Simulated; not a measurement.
# Be2HgSe4, a composed functional: a self-consistent calculation at fixed positions

Program: an electronic-structure code (development build), plane waves with its own PAW datasets. The cell is a known structure type with other elements put in, at an estimated volume, with no exact symmetry. It was generated, and needn't be a real material.

## Input

Lengths are in Å, energies in eV and positions fractional. Keys for the starting density, mixing and convergence are left out.

```yaml
crystal:
  lattice:
    - [-0.0169379, 5.54292943, -0.03672242]
    - [5.51407617, -0.0169379, 0.06256335]
    - [2.69008721, 2.79732251, -5.26586273]
  atoms:
    - { symbol: Be, position: [0.465236, 0.505557, 0.978877] }
    - { symbol: Hg, position: [0.028732, 0.082471, 0.959502] }
    - { symbol: Be, position: [0.746055, 0.25813, 0.499883] }
    - { symbol: Se, position: [0.409067, 0.420522, 0.752236] }
    - { symbol: Se, position: [0.556558, 0.144362, 0.279863] }
    - { symbol: Se, position: [0.891244, 0.852012, 0.691457] }
    - { symbol: Se, position: [0.138623, 0.628277, 0.262179] }
kpoints:
  mp_grid: { grid: [4, 4, 4], shift: [0.5, 0.0, 0.5] }
magnetization:
  spin_polarized: false
scf:
  occupations: { method: fermi_dirac, width: 0.0109 }
  lower_state_search: "off"
hamiltonian:
  pseudopotentials: { kind: paw }
  xc:
    exchange: { pbe: { weight: 1.0, kappa: 0.679, mu: 0.2774 } }
    correlation: pbesol
basis:
  ecutwfc: 420
```

## Result

- Free energy: -36108.3821 eV per cell, -5158.3403 eV per atom (its zero depends on the PAW datasets)
- Energy extrapolated to zero smearing: -36108.3808 eV per cell
- Valence electrons: 88
- k-points at the start of the run: 32
- Spin: not polarised

Electrons near each atom are the smooth valence density's integral over a sphere (radii in Å: Be 1.31, Hg 1.40, Se 1.40). The spheres may overlap, only waves up to 11 Å⁻¹ are summed, and the values aren't ionic charges.

| Atom | Electrons |
|---|---|
| Be 1 | 2.40 |
| Hg 2 | 18.69 |
| Be 3 | 1.67 |
| Se 4 | 15.43 |
| Se 5 | 14.91 |
| Se 6 | 14.84 |
| Se 7 | 14.92 |

Long-wave Fourier components of the smooth valence density, as its integral over the cell times exp(-iG·r), in electrons:

| h k l | d, Å | Re | Im |
|---|---|---|---|
| 0 0 1 | 5.277 | 7.88 | 3.74 |
| 1 0 1 | 4.934 | 6.68 | -1.45 |
| 0 1 0 | 4.932 | 8.14 | -5.76 |
| 1 0 0 | 4.881 | 10.0 | -6.49 |
| 0 1 1 | 4.842 | 6.36 | -9.17 |
| 1 -1 0 | 3.920 | 15.5 | -2.80 |
| 1 1 1 | 3.897 | 15.7 | -5.62 |
| 1 -1 1 | 3.186 | 7.57 | 51.7 |
| 1 1 0 | 3.145 | 13.8 | 34.6 |
| 1 1 2 | 3.125 | 12.3 | -41.6 |
| 1 -1 -1 | 3.110 | 16.1 | -38.4 |
| 0 1 -1 | 2.996 | 8.71 | -7.79 |
| 1 0 2 | 2.988 | 21.4 | 1.11 |
| 1 0 -1 | 2.953 | 13.9 | -10.0 |

This state isn't known to be the ground state.
